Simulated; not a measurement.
# Cu5Al4Os, PBE: a self-consistent calculation at fixed positions

Program: an electronic-structure code (development build), plane waves with its own PAW datasets. The cell is a crystal's, with a point defect. It was generated, and needn't be a real material.

## Input

Lengths are in Å, energies in eV and positions fractional. Keys for the starting density, mixing and convergence are left out.

```yaml
crystal:
  lattice:
    - [0.055058, 4.172642, -0.031724]
    - [4.905549, -2.046712, 3.359505]
    - [5.018597, 2.179348, -3.443148]
  atoms:
    - { symbol: Cu, position: [0.99824, 0.007547, 0.974325] }
    - { symbol: Cu, position: [0.051002, 0.289247, 0.226581] }
    - { symbol: Cu, position: [0.982265, 0.756509, 0.745303] }
    - { symbol: Cu, position: [0.318664, 0.440524, 0.792891] }
    - { symbol: Cu, position: [0.665583, 0.522283, 0.241126] }
    - { symbol: Al, position: [0.042239, 0.534438, 0.526266] }
    - { symbol: Al, position: [0.670638, 0.842828, 0.485253] }
    - { symbol: Os, position: [0.24414, 0.182202, 0.495933] }
    - { symbol: Al, position: [0.426693, 0.785918, 0.965138] }
    - { symbol: Al, position: [0.648208, 0.232459, 0.997441] }
kpoints:
  mp_grid: { grid: [5, 3, 3], shift: [0.0, 0.5, 0.5] }
magnetization:
  spin_polarized: false
scf:
  occupations: { method: fermi_dirac }
  lower_state_search: "off"
hamiltonian:
  pseudopotentials: { kind: paw }
  xc: pbe
basis:
  ecutwfc: 420
```

## Result

- Free energy: -46657.6156 eV per cell, -4665.7616 eV per atom (its zero depends on the PAW datasets)
- Energy extrapolated to zero smearing: -46657.5315 eV per cell
- Valence electrons: 123
- k-points at the start of the run: 23
- Spin: not polarised

Electrons near each atom are the smooth valence density's integral over a sphere (radii in Å: Cu 1.40, Al 1.40, Os 1.40). The spheres may overlap, only waves up to 11 Å⁻¹ are summed, and the values aren't ionic charges.

| Atom | Electrons |
|---|---|
| Cu 1 | 18.93 |
| Cu 2 | 19.16 |
| Cu 3 | 19.14 |
| Cu 4 | 18.98 |
| Cu 5 | 19.23 |
| Al 6 | 2.43 |
| Al 7 | 2.27 |
| Os 8 | 15.13 |
| Al 9 | 2.27 |
| Al 10 | 2.33 |

Long-wave Fourier components of the smooth valence density, as its integral over the cell times exp(-iG·r), in electrons:

| h k l | d, Å | Re | Im |
|---|---|---|---|
| 0 0 1 | 5.636 | 11.4 | 2.65 |
| 0 1 0 | 5.549 | -14.2 | -14.6 |
| 0 1 1 | 4.960 | -18.5 | 13.4 |
| 1 0 1 | 3.882 | 33.7 | 12.4 |
| 1 -1 0 | 3.809 | 49.1 | -3.25 |
| 1 -1 1 | 3.575 | 16.1 | 13.5 |
| 1 0 0 | 3.527 | 30.9 | -13.4 |
| 0 1 -1 | 3.385 | 29.1 | -4.16 |
| 0 1 2 | 2.991 | 46.4 | -6.20 |
| 0 2 1 | 2.952 | 13.5 | 5.62 |
| 1 0 2 | 2.945 | 5.95 | -9.55 |
| 1 1 1 | 2.893 | -30.7 | 8.37 |
| 1 -2 0 | 2.858 | -29.9 | 6.65 |
| 1 -1 -1 | 2.856 | 1.80 | 4.24 |

This state isn't known to be the ground state.
